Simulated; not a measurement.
# P2Ag2K4Si, PBE: a self-consistent calculation at fixed positions

Program: an electronic-structure code (development build), plane waves with its own PAW datasets. The cell is a crystal's, with a point defect. It was generated, and needn't be a real material.

## Input

Lengths are in Å, energies in eV and positions fractional. Keys for the starting density, mixing and convergence are left out.

```yaml
crystal:
  lattice:
    - [4.753739, 3.789189, 0.009156]
    - [5.028903, -4.140137, 0.127488]
    - [-0.083047, 0.091725, -6.444795]
  atoms:
    - { symbol: P, position: [0.26777, 0.744689, 0.751574] }
    - { symbol: P, position: [0.744084, 0.257193, 0.248261] }
    - { symbol: Ag, position: [0.513219, 0.504463, 0.995567] }
    - { symbol: Ag, position: [0.490956, 0.491564, 0.502838] }
    - { symbol: K, position: [0.684949, 0.944637, 0.74852] }
    - { symbol: K, position: [0.309394, 0.016065, 0.271574] }
    - { symbol: K, position: [0.970987, 0.680094, 0.269863] }
    - { symbol: K, position: [0.038721, 0.312746, 0.737657] }
    - { symbol: Si, position: [0.669643, 0.57232, 0.755883] }
kpoints:
  mp_grid: { grid: [3, 3, 3], shift: [0.0, 0.0, 0.0] }
magnetization:
  spin_polarized: false
scf:
  occupations: { method: cold, width: 0.2892 }
  lower_state_search: "off"
hamiltonian:
  pseudopotentials: { kind: paw }
  xc: pbe
total_charge: -2
basis:
  ecutwfc: 420
```

## Result

- Free energy: -23461.0378 eV per cell, -2606.7820 eV per atom (its zero depends on the PAW datasets)
- Energy extrapolated to zero smearing: -23461.0262 eV per cell
- Valence electrons: 90
- k-points at the start of the run: 14
- Spin: not polarised

Electrons near each atom are the smooth valence density's integral over a sphere (radii in Å: P 1.39, Ag 1.40, K 1.40, Si 1.40). The spheres may overlap, only waves up to 11 Å⁻¹ are summed, and the values aren't ionic charges.

| Atom | Electrons |
|---|---|
| P 1 | 4.58 |
| P 2 | 4.43 |
| Ag 3 | 18.58 |
| Ag 4 | 18.50 |
| K 5 | 8.05 |
| K 6 | 7.88 |
| K 7 | 7.89 |
| K 8 | 8.01 |
| Si 9 | 5.09 |

Long-wave Fourier components of the smooth valence density, as its integral over the cell times exp(-iG·r), in electrons:

| h k l | d, Å | Re | Im |
|---|---|---|---|
| 0 0 1 | 6.441 | -2.45 | 4.08 |
| 0 1 0 | 6.369 | -29.1 | 2.61 |
| 1 0 0 | 5.947 | -27.0 | 2.75 |
| 1 1 0 | 4.881 | 23.1 | -3.93 |
| 0 1 -1 | 4.619 | -1.76 | 4.07 |
| 0 1 1 | 4.443 | 0.94 | -1.71 |
| 1 0 1 | 4.381 | -5.84 | 0.69 |
| 1 0 -1 | 4.358 | 3.91 | 5.33 |
| 1 -1 0 | 3.956 | 20.8 | -1.50 |
| 1 1 -1 | 3.939 | -1.06 | -2.03 |
| 1 1 1 | 3.844 | 3.34 | -3.67 |
| 1 -1 1 | 3.413 | -20.6 | 3.70 |
| 1 -1 -1 | 3.330 | 21.0 | -3.46 |
| 0 0 2 | 3.220 | -0.11 | 2.19 |

This state isn't known to be the ground state.
